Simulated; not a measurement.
# Mn2S2, LDA: a self-consistent calculation at fixed positions

Program: an electronic-structure code (development build), plane waves with its own PAW datasets. The cell is a known structure type with other elements put in, at an estimated volume. It was generated, and needn't be a real material.

## Input

Lengths are in Å, energies in eV and positions fractional. Keys for the starting density, mixing and convergence are left out.

```yaml
crystal:
  lattice:
    - [1.945935, 3.370454, 0.0]
    - [-1.945935, 3.370454, 0.0]
    - [0.0, 0.0, 6.347904]
  atoms:
    - { symbol: Mn, position: [0.33333, 0.33334, 0.0], spin: 3.43, spin_axis: [0.0, 0.0, 1.0] }
    - { symbol: Mn, position: [0.66666, 0.66667, 0.5], spin: 3.43, spin_axis: [0.86603, 0.0, -0.5] }
    - { symbol: S, position: [0.33333, 0.33334, 0.385] }
    - { symbol: S, position: [0.66666, 0.66667, 0.885] }
kpoints:
  mp_grid: { grid: [5, 5, 3], shift: [0.0, 0.0, 0.5] }
magnetization:
  noncollinear: true
  spin_orbit: false
scf:
  occupations: { method: fermi_dirac }
hamiltonian:
  pseudopotentials: { kind: paw }
  xc: lda
basis:
  ecutwfc: 420
```

## Result

The moments were held by a constraint that the input above leaves out: spin_locking {"lock_directions": true}.

- Free energy: -9422.4257 eV per cell, -2355.6064 eV per atom (its zero depends on the PAW datasets)
- Energy extrapolated to zero smearing: -9422.3993 eV per cell
- Valence electrons: 42
- k-points at the start of the run: 10
- Spin: spinor wavefunctions
- Total spin moment of the cell: about (4.0, 0.0, 2.3) μB

Electrons near each atom are the smooth valence density's integral over a sphere (radii in Å: Mn 1.40, S 1.32). The spheres may overlap, only waves up to 11 Å⁻¹ are summed, and the values aren't ionic charges. The spin moments are the program's own, under a smooth weight round each atom that overlaps its neighbours', so an atom can show some of a neighbour's spin and they needn't add up to the total.

| Atom | Electrons | Spin moment (x, y, z), μB |
|---|---|---|
| Mn 1 | 14.24 | 0.01, 0.00, 3.79 |
| Mn 2 | 14.24 | 3.29, 0.00, -1.88 |
| S 3 | 5.47 | 0.18, 0.00, -0.05 |
| S 4 | 5.47 | 0.05, 0.00, 0.18 |

Long-wave Fourier components of the smooth valence density, as its integral over the cell times exp(-iG·r), in electrons:

| h k l | d, Å | Re | Im |
|---|---|---|---|
| 1 0 0 | 3.370 | -14.2 | 0.00 |
| 0 1 0 | 3.370 | -14.2 | 0.00 |
| 1 1 0 | 3.370 | -14.2 | 0.00 |
| 0 0 2 | 3.174 | 22.0 | 5.74 |
| 1 0 1 | 2.977 | -2.99 | -14.4 |
| 1 0 -1 | 2.977 | 2.99 | -14.4 |
| 0 1 1 | 2.977 | -2.99 | -14.4 |
| 0 1 -1 | 2.977 | 2.99 | -14.4 |
| 1 1 1 | 2.977 | 2.99 | 14.4 |
| 1 1 -1 | 2.977 | -2.99 | 14.4 |
| 0 1 2 | 2.311 | -8.81 | -1.39 |
| 0 1 -2 | 2.311 | -8.81 | 1.39 |
| 1 0 2 | 2.311 | -8.81 | -1.39 |
| 1 0 -2 | 2.311 | -8.81 | 1.39 |
